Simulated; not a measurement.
# Dy4Co4Ge4, a composed functional: a self-consistent calculation at fixed positions

Program: an electronic-structure code (development build), plane waves with its own PAW datasets. The cell is a known structure type with other elements put in, at an estimated volume. It was generated, and needn't be a real material.

## Input

Lengths are in Å, energies in eV and positions fractional. Keys for the starting density, mixing and convergence are left out.

```yaml
crystal:
  lattice:
    - [7.05118081, 0.0, 0.0]
    - [0.0, 4.2701447, 0.0]
    - [0.0, 0.0, 7.27711451]
  atoms:
    - { symbol: Dy, position: [0.98961, 0.25, 0.69089] }
    - { symbol: Dy, position: [0.51039, 0.75, 0.19089] }
    - { symbol: Dy, position: [0.48961, 0.25, 0.80911] }
    - { symbol: Dy, position: [0.01039, 0.75, 0.30911] }
    - { symbol: Co, position: [0.1499, 0.25, 0.0654] }
    - { symbol: Co, position: [0.3501, 0.75, 0.5654] }
    - { symbol: Co, position: [0.6499, 0.25, 0.4346] }
    - { symbol: Co, position: [0.8501, 0.75, 0.9346] }
    - { symbol: Ge, position: [0.301, 0.25, 0.397] }
    - { symbol: Ge, position: [0.199, 0.75, 0.897] }
    - { symbol: Ge, position: [0.801, 0.25, 0.103] }
    - { symbol: Ge, position: [0.699, 0.75, 0.603] }
kpoints:
  mp_grid: { grid: [3, 4, 3], shift: [0.5, 0.0, 0.5] }
magnetization:
  spin_polarized: false
scf:
  occupations: { method: fermi_dirac }
  lower_state_search: "off"
hamiltonian:
  pseudopotentials: { kind: paw }
  xc: { exchange: { b88: 0.67, slater: 0.33 }, correlation: pbesol }
basis:
  ecutwfc: 420
```

## Result

- Free energy: -79666.7672 eV per cell, -6638.8973 eV per atom (its zero depends on the PAW datasets)
- Energy extrapolated to zero smearing: -79665.1854 eV per cell
- Valence electrons: 204
- k-points at the start of the run: 12
- Spin: not polarised

Electrons near each atom are the smooth valence density's integral over a sphere (radii in Å: Dy 1.40, Co 1.39, Ge 1.40). The spheres may overlap, only waves up to 11 Å⁻¹ are summed, and the values aren't ionic charges.

| Atom | Electrons |
|---|---|
| Dy 1 | 17.96 |
| Dy 2 | 17.96 |
| Dy 3 | 17.96 |
| Dy 4 | 17.96 |
| Co 5 | 16.72 |
| Co 6 | 16.72 |
| Co 7 | 16.72 |
| Co 8 | 16.72 |
| Ge 9 | 13.20 |
| Ge 10 | 13.20 |
| Ge 11 | 13.20 |
| Ge 12 | 13.20 |

Long-wave Fourier components of the smooth valence density, as its integral over the cell times exp(-iG·r), in electrons:

| h k l | d, Å | Re | Im |
|---|---|---|---|
| 1 0 1 | 5.064 | 20.9 | 0.00 |
| 1 0 -1 | 5.064 | 20.9 | 0.00 |
| 0 1 1 | 3.683 | 5.56 | 0.00 |
| 0 1 -1 | 3.683 | -5.56 | 0.00 |
| 0 0 2 | 3.639 | 6.96 | 0.00 |
| 2 0 0 | 3.526 | 5.01 | 0.00 |
| 1 1 1 | 3.264 | -9.60 | 0.00 |
| 1 1 -1 | 3.264 | -9.60 | 0.00 |
| 1 -1 1 | 3.264 | 9.60 | 0.00 |
| 1 -1 -1 | 3.264 | 9.60 | 0.00 |
| 1 0 2 | 3.233 | 8.28 | 0.00 |
| 1 0 -2 | 3.233 | -8.28 | 0.00 |
| 2 0 1 | 3.173 | -11.7 | 0.00 |
| 2 0 -1 | 3.173 | 11.7 | 0.00 |

This state isn't known to be the ground state.
